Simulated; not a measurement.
# Y2Ge2Al2, r2SCANh: a self-consistent calculation at fixed positions

Program: an electronic-structure code (development build), plane waves with its own PAW datasets. The cell is strained, with displaced atoms. It was generated, and needn't be a real material.

## Input

Lengths are in Å, energies in eV and positions fractional. Keys for the starting density, mixing and convergence are left out.

```yaml
crystal:
  lattice:
    - [3.984763, 0.032146, -0.027886]
    - [1.950953, -5.343392, 0.037922]
    - [0.039688, 0.057276, -5.879832]
  atoms:
    - { symbol: "Y", position: [0.290013, 0.411545, 0.764755] }
    - { symbol: "Y", position: [0.719683, 0.609443, 0.263868] }
    - { symbol: Ge, position: [0.622878, 0.780347, 0.754237] }
    - { symbol: Ge, position: [0.381835, 0.202694, 0.222629] }
    - { symbol: Al, position: [0.995737, 0.989128, 0.001133] }
    - { symbol: Al, position: [0.984439, 0.00164, 0.506212] }
kpoints:
  mp_grid: { grid: [3, 2, 2], shift: [0, 0, 0] }
magnetization:
  spin_polarized: false
scf:
  occupations: { method: fermi_dirac }
hamiltonian:
  pseudopotentials: { kind: paw }
  xc: r2scanh
basis:
  ecutwfc: 500
```

## Result

The hybrid ran on the mesh above. Its free energy and density were then corrected to a 5×4×3 mesh, by adding the change that an r2SCAN run showed between the two meshes.

- Free energy: -17408.7977 eV per cell, -2901.4663 eV per atom (its zero depends on the PAW datasets)
- Valence electrons: 56
- k-points at the start of the run: 8
- Spin: not polarised

Electrons near each atom are the smooth valence density's integral over a sphere (radii in Å: Y 1.40, Ge 1.40, Al 1.40). The spheres may overlap, only waves up to 11 Å⁻¹ are summed, and the values aren't ionic charges.

| Atom | Electrons |
|---|---|
| Y 1 | 8.85 |
| Y 2 | 8.83 |
| Ge 3 | 13.18 |
| Ge 4 | 13.13 |
| Al 5 | 2.12 |
| Al 6 | 1.97 |

Long-wave Fourier components of the smooth valence density, as its integral over the cell times exp(-iG·r), in electrons:

| h k l | d, Å | Re | Im |
|---|---|---|---|
| 0 0 1 | 5.879 | 2.53 | 0.23 |
| 0 1 0 | 5.358 | -4.03 | 1.33 |
| 0 1 -1 | 3.999 | 14.0 | -0.56 |
| 0 1 1 | 3.923 | -12.9 | -3.75 |
| 1 0 0 | 3.754 | -16.6 | 0.45 |
| 1 1 0 | 3.716 | -21.3 | -0.01 |
| 1 0 1 | 3.192 | -4.50 | -2.23 |
| 1 1 1 | 3.149 | -0.85 | 2.94 |
| 1 0 -1 | 3.136 | 1.59 | -1.78 |
| 1 1 -1 | 3.132 | -2.40 | 0.36 |
| 0 0 2 | 2.939 | -27.8 | -0.97 |
| 1 -1 0 | 2.680 | 16.1 | -0.35 |
| 0 2 0 | 2.679 | -12.7 | -2.06 |
| 1 2 0 | 2.639 | 13.5 | -0.63 |

This state isn't known to be the ground state.
